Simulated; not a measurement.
# C3B6Li7, a composed functional: a self-consistent calculation at fixed positions

Program: an electronic-structure code (development build), plane waves with its own PAW datasets. The cell is a known structure type with other elements put in, at an estimated volume. It was generated, and needn't be a real material.

## Input

Lengths are in Å, energies in eV and positions fractional. Keys for the starting density, mixing and convergence are left out.

```yaml
crystal:
  lattice:
    - [2.947516, 0.0, 0.0]
    - [1.473758, -15.593403, 0.0]
    - [0.0, 0.0, -3.049744]
  atoms:
    - { symbol: C, position: [0.0657, 0.8686, 0.0] }
    - { symbol: C, position: [0.9343, 0.1314, 0.0] }
    - { symbol: B, position: [0.1814, 0.6372, 0.5] }
    - { symbol: B, position: [0.8186, 0.3628, 0.5] }
    - { symbol: Li, position: [0.56736, 0.86528, 0.5] }
    - { symbol: Li, position: [0.43264, 0.13472, 0.5] }
    - { symbol: B, position: [0.7634, 0.4732, 0.5] }
    - { symbol: B, position: [0.2366, 0.5268, 0.5] }
    - { symbol: B, position: [0.652, 0.696, 0.5] }
    - { symbol: B, position: [0.348, 0.304, 0.5] }
    - { symbol: Li, position: [0.0, 0.0, 0.0] }
    - { symbol: Li, position: [0.70942, 0.58116, 0.0] }
    - { symbol: Li, position: [0.29058, 0.41884, 0.0] }
    - { symbol: Li, position: [0.1305, 0.739, 0.0] }
    - { symbol: Li, position: [0.8695, 0.261, 0.0] }
    - { symbol: C, position: [0.5, 0.0, 0.5] }
kpoints:
  mp_grid: { grid: [6, 2, 6], shift: [0.0, 0.5, 0.0] }
magnetization:
  spin_polarized: false
scf:
  occupations: { method: gaussian, width: 0.0105 }
  lower_state_search: "off"
hamiltonian:
  pseudopotentials: { kind: paw }
  xc: { exchange: { slater: 0.51, rpw86: 0.49 }, correlation: vwn5 }
basis:
  ecutwfc: 420
```

## Result

- Free energy: -3113.0426 eV per cell, -194.5652 eV per atom (its zero depends on the PAW datasets)
- Energy extrapolated to zero smearing: -3113.0422 eV per cell
- Valence electrons: 51
- k-points at the start of the run: 24
- Spin: not polarised

Electrons near each atom are the smooth valence density's integral over a sphere (radii in Å: C 1.06, B 1.15, Li 1.40). The spheres may overlap, only waves up to 11 Å⁻¹ are summed, and the values aren't ionic charges.

| Atom | Electrons |
|---|---|
| C 1 | 3.31 |
| C 2 | 3.31 |
| B 3 | 3.25 |
| B 4 | 3.25 |
| Li 5 | 3.50 |
| Li 6 | 3.50 |
| B 7 | 3.31 |
| B 8 | 3.31 |
| B 9 | 2.90 |
| B 10 | 2.90 |
| Li 11 | 3.75 |
| Li 12 | 3.62 |
| Li 13 | 3.62 |
| Li 14 | 3.60 |
| Li 15 | 3.60 |
| C 16 | 3.24 |

Long-wave Fourier components of the smooth valence density, as its integral over the cell times exp(-iG·r), in electrons:

| h k l | d, Å | Re | Im |
|---|---|---|---|
| 0 1 0 | 15.593 | -0.95 | 0.00 |
| 0 2 0 | 7.797 | 2.73 | 0.00 |
| 0 3 0 | 5.198 | 1.12 | 0.00 |
| 0 4 0 | 3.898 | -2.61 | 0.00 |
| 0 5 0 | 3.119 | -2.04 | 0.00 |
| 0 0 1 | 3.050 | -0.77 | 0.00 |
| 0 1 1 | 2.993 | 2.46 | 0.00 |
| 0 1 -1 | 2.993 | 2.46 | 0.00 |
| 1 0 0 | 2.934 | 1.92 | 0.00 |
| 1 1 0 | 2.934 | 1.92 | 0.00 |
| 0 2 1 | 2.840 | -2.11 | 0.00 |
| 0 2 -1 | 2.840 | -2.11 | 0.00 |
| 1 2 0 | 2.836 | -1.03 | 0.00 |
| 1 -1 0 | 2.836 | -1.03 | 0.00 |

This state isn't known to be the ground state.
